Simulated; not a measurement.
# Sc6Sn2B2, r2SCAN: a self-consistent calculation at fixed positions

Program: an electronic-structure code (development build), plane waves with its own PAW datasets. The cell is strained, with displaced atoms. It was generated, and needn't be a real material.

## Input

Lengths are in Å, energies in eV and positions fractional. Keys for the starting density, mixing and convergence are left out.

```yaml
crystal:
  lattice:
    - [4.528688, -0.024241, -4.529471]
    - [-0.04263, 4.593358, -0.018389]
    - [4.565763, -0.061019, 4.566546]
  atoms:
    - { symbol: Sc, position: [0.262677, 0.528182, 0.771177] }
    - { symbol: Sc, position: [0.742808, 0.518179, 0.244032] }
    - { symbol: Sc, position: [0.980996, 0.005305, 0.511772] }
    - { symbol: Sc, position: [0.483789, 0.980208, 0.965934] }
    - { symbol: Sc, position: [0.2322, 0.456292, 0.240231] }
    - { symbol: Sc, position: [0.751722, 0.45232, 0.756583] }
    - { symbol: Sn, position: [0.980238, 0.990769, 0.981316] }
    - { symbol: Sn, position: [0.51141, 0.036256, 0.513042] }
    - { symbol: B, position: [0.015958, 0.523525, 0.510859] }
    - { symbol: B, position: [0.494484, 0.515585, 0.029601] }
kpoints:
  mp_grid: { grid: [3, 4, 3], shift: [0.5, 0.0, 0.5] }
magnetization:
  spin_polarized: false
scf:
  occupations: { method: fermi_dirac }
  lower_state_search: "off"
hamiltonian:
  pseudopotentials: { kind: paw }
  xc: r2scan
basis:
  ecutwfc: 500
```

## Result

- Free energy: -25239.2573 eV per cell, -2523.9257 eV per atom (its zero depends on the PAW datasets)
- Energy extrapolated to zero smearing: -25239.2180 eV per cell
- Valence electrons: 100
- k-points at the start of the run: 19
- Spin: not polarised

Electrons near each atom are the smooth valence density's integral over a sphere (radii in Å: Sc 1.40, Sn 1.40, B 1.15). The spheres may overlap, only waves up to 11 Å⁻¹ are summed, and the values aren't ionic charges.

| Atom | Electrons |
|---|---|
| Sc 1 | 9.72 |
| Sc 2 | 9.68 |
| Sc 3 | 9.66 |
| Sc 4 | 9.71 |
| Sc 5 | 9.70 |
| Sc 6 | 9.68 |
| Sn 7 | 12.42 |
| Sn 8 | 12.41 |
| B 9 | 2.98 |
| B 10 | 3.16 |

Long-wave Fourier components of the smooth valence density, as its integral over the cell times exp(-iG·r), in electrons:

| h k l | d, Å | Re | Im |
|---|---|---|---|
| 0 0 1 | 6.457 | 2.30 | 4.80 |
| 1 0 0 | 6.405 | -0.14 | 2.28 |
| 0 1 0 | 4.593 | 0.76 | -2.78 |
| 1 0 -1 | 4.548 | 0.49 | -0.78 |
| 1 0 1 | 4.546 | 0.17 | -3.35 |
| 0 1 -1 | 3.776 | -1.70 | -0.65 |
| 1 -1 0 | 3.746 | -0.63 | 0.94 |
| 1 1 0 | 3.719 | 1.23 | 3.50 |
| 0 1 1 | 3.710 | -2.28 | 8.21 |
| 1 -1 1 | 3.261 | 7.43 | -3.72 |
| 1 1 -1 | 3.244 | 8.16 | -8.43 |
| 0 0 2 | 3.228 | 6.82 | 2.50 |
| 1 -1 -1 | 3.219 | 7.83 | 8.04 |
| 2 0 0 | 3.203 | 7.16 | 2.73 |

This state isn't known to be the ground state.
